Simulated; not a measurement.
# TmInNi4, PBE +U: a self-consistent calculation at fixed positions

Program: an electronic-structure code (development build), plane waves with its own PAW datasets. The cell is strained, with displaced atoms. It was generated, and needn't be a real material.

## Input

Lengths are in Å, energies in eV and positions fractional. Keys for the starting density, mixing and convergence are left out.

```yaml
crystal:
  lattice:
    - [0.051005, 3.453108, 3.540505]
    - [3.381192, -0.021426, 3.612936]
    - [3.298477, 3.442824, 0.061289]
  atoms:
    - { symbol: Tm, position: [0.740889, 0.777611, 0.715722], spin: 2.0 }
    - { symbol: In, position: [0.003127, 0.987708, 0.016824] }
    - { symbol: Ni, position: [0.332923, 0.324772, 0.417449], spin: 2.0 }
    - { symbol: Ni, position: [0.873711, 0.359828, 0.354896], spin: 2.0 }
    - { symbol: Ni, position: [0.373145, 0.366068, 0.900795], spin: 2.0 }
    - { symbol: Ni, position: [0.371626, 0.906628, 0.365192], spin: 2.0 }
kpoints:
  mp_grid: { grid: [5, 5, 5], shift: [0.0, 0.0, 0.0] }
magnetization:
  spin_polarized: true
scf:
  occupations: { method: fermi_dirac, width: 0.0199 }
hamiltonian:
  pseudopotentials: { kind: paw }
  xc: pbe
  hubbard:
    projectors: all-electron-ortho-atomic
    sites:
      - { species: Ni, l: d, u_eff: 4.71 }
      - { species: Tm, l: f, u_eff: 6.15 }
basis:
  ecutwfc: 420
```

## Result

- Free energy: -41859.2356 eV per cell, -6976.5393 eV per atom (its zero depends on the PAW datasets)
- Energy extrapolated to zero smearing: -41859.2344 eV per cell
- Valence electrons: 108
- k-points at the start of the run: 63
- Spin: collinear
- Total spin moment of the cell: about 2.1 μB

Electrons near each atom are the smooth valence density's integral over a sphere (radii in Å: Tm 1.40, In 1.40, Ni 1.38). The spheres may overlap, only waves up to 11 Å⁻¹ are summed, and the values aren't ionic charges. The spin moments are the program's own, from other spheres that don't overlap.

| Atom | Electrons | Spin moment, μB |
|---|---|---|
| Tm 1 | 20.98 | 1.97 |
| In 2 | 11.70 | 0.00 |
| Ni 3 | 18.26 | 0.00 |
| Ni 4 | 18.07 | 0.02 |
| Ni 5 | 18.06 | 0.04 |
| Ni 6 | 18.21 | 0.03 |

Long-wave Fourier components of the smooth valence density, as its integral over the cell times exp(-iG·r), in electrons:

| h k l | d, Å | Re | Im |
|---|---|---|---|
| 0 1 0 | 4.035 | -1.73 | -10.0 |
| 1 1 1 | 4.002 | -7.59 | 6.58 |
| 1 0 0 | 3.923 | -9.94 | -6.60 |
| 0 0 1 | 3.906 | -15.0 | -5.65 |
| 1 1 0 | 3.544 | -18.5 | 0.35 |
| 1 0 1 | 3.459 | -9.19 | -5.37 |
| 0 1 1 | 3.312 | -15.6 | -1.08 |
| 0 1 -1 | 2.479 | 17.4 | 2.86 |
| 2 1 1 | 2.472 | 21.9 | -10.1 |
| 1 2 1 | 2.468 | 22.1 | -0.80 |
| 1 -1 0 | 2.403 | 19.3 | -0.26 |
| 1 1 2 | 2.381 | 18.1 | 9.22 |
| 1 0 -1 | 2.374 | 17.5 | 3.36 |
| 1 2 0 | 2.146 | 16.7 | -20.6 |

This state isn't known to be the ground state. An open f shell has many self-consistent states, and a run often ends in a higher one.
